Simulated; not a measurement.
# Cl6Te2Pt, a composed functional: a self-consistent calculation at fixed positions

Program: an electronic-structure code (development build), plane waves with its own PAW datasets. The cell is a known structure type with other elements put in, then strained and with its atoms displaced. It was generated, and needn't be a real material.

## Input

Lengths are in Å, energies in eV and positions fractional. Keys for the starting density, mixing and convergence are left out.

```yaml
crystal:
  lattice:
    - [4.53745, 0.110118, -0.046611]
    - [-0.377169, 6.798329, -0.058267]
    - [-1.348963, -2.20121, 8.340809]
  atoms:
    - { symbol: Cl, position: [0.383559, 0.011787, 0.273466] }
    - { symbol: Cl, position: [0.593854, 0.003573, 0.727101] }
    - { symbol: Cl, position: [0.23229, 0.320797, 0.051439] }
    - { symbol: Cl, position: [0.740738, 0.687295, 0.938627] }
    - { symbol: Te, position: [0.189421, 0.257775, 0.284216] }
    - { symbol: Te, position: [0.816384, 0.749992, 0.728984] }
    - { symbol: Pt, position: [0.512043, 0.507104, 0.512714] }
    - { symbol: Cl, position: [0.160725, 0.375939, 0.663321] }
    - { symbol: Cl, position: [0.80898, 0.646958, 0.334954] }
kpoints:
  mp_grid: { grid: [4, 3, 2], shift: [0.0, 0.5, 0.5] }
magnetization:
  spin_polarized: false
scf:
  occupations: { method: fermi_dirac }
  lower_state_search: "off"
hamiltonian:
  pseudopotentials: { kind: paw }
  xc: { exchange: { rpw86: 0.39, rpbe: 0.61 }, correlation: pbe }
basis:
  ecutwfc: 420
```

## Result

- Free energy: -33098.0955 eV per cell, -3677.5662 eV per atom (its zero depends on the PAW datasets)
- Energy extrapolated to zero smearing: -33098.0952 eV per cell
- Valence electrons: 92
- k-points at the start of the run: 12
- Spin: not polarised

Electrons near each atom are the smooth valence density's integral over a sphere (radii in Å: Cl 1.28, Te 1.40, Pt 1.40). The spheres may overlap, only waves up to 11 Å⁻¹ are summed, and the values aren't ionic charges.

| Atom | Electrons |
|---|---|
| Cl 1 | 6.71 |
| Cl 2 | 6.51 |
| Cl 3 | 6.31 |
| Cl 4 | 6.46 |
| Te 5 | 14.90 |
| Te 6 | 14.92 |
| Pt 7 | 17.14 |
| Cl 8 | 6.17 |
| Cl 9 | 6.15 |

Long-wave Fourier components of the smooth valence density, as its integral over the cell times exp(-iG·r), in electrons:

| h k l | d, Å | Re | Im |
|---|---|---|---|
| 0 0 1 | 8.306 | -18.2 | 1.89 |
| 0 1 0 | 6.571 | -17.7 | 0.84 |
| 0 1 -1 | 5.965 | 36.6 | 1.27 |
| 0 1 1 | 4.603 | -8.47 | -0.84 |
| 1 0 0 | 4.459 | -7.79 | 0.81 |
| 1 0 -1 | 4.270 | 34.4 | 0.34 |
| 0 0 2 | 4.153 | -14.8 | 0.08 |
| 0 1 -2 | 4.015 | -17.7 | -2.61 |
| 1 -1 0 | 3.830 | 37.7 | 0.38 |
| 1 1 -1 | 3.683 | 2.24 | 0.53 |
| 1 0 1 | 3.658 | -10.8 | -0.92 |
| 1 1 0 | 3.564 | -30.1 | -1.48 |
| 1 -1 -1 | 3.487 | -7.12 | 0.84 |
| 1 -1 1 | 3.470 | -11.1 | 0.39 |

This state isn't known to be the ground state.
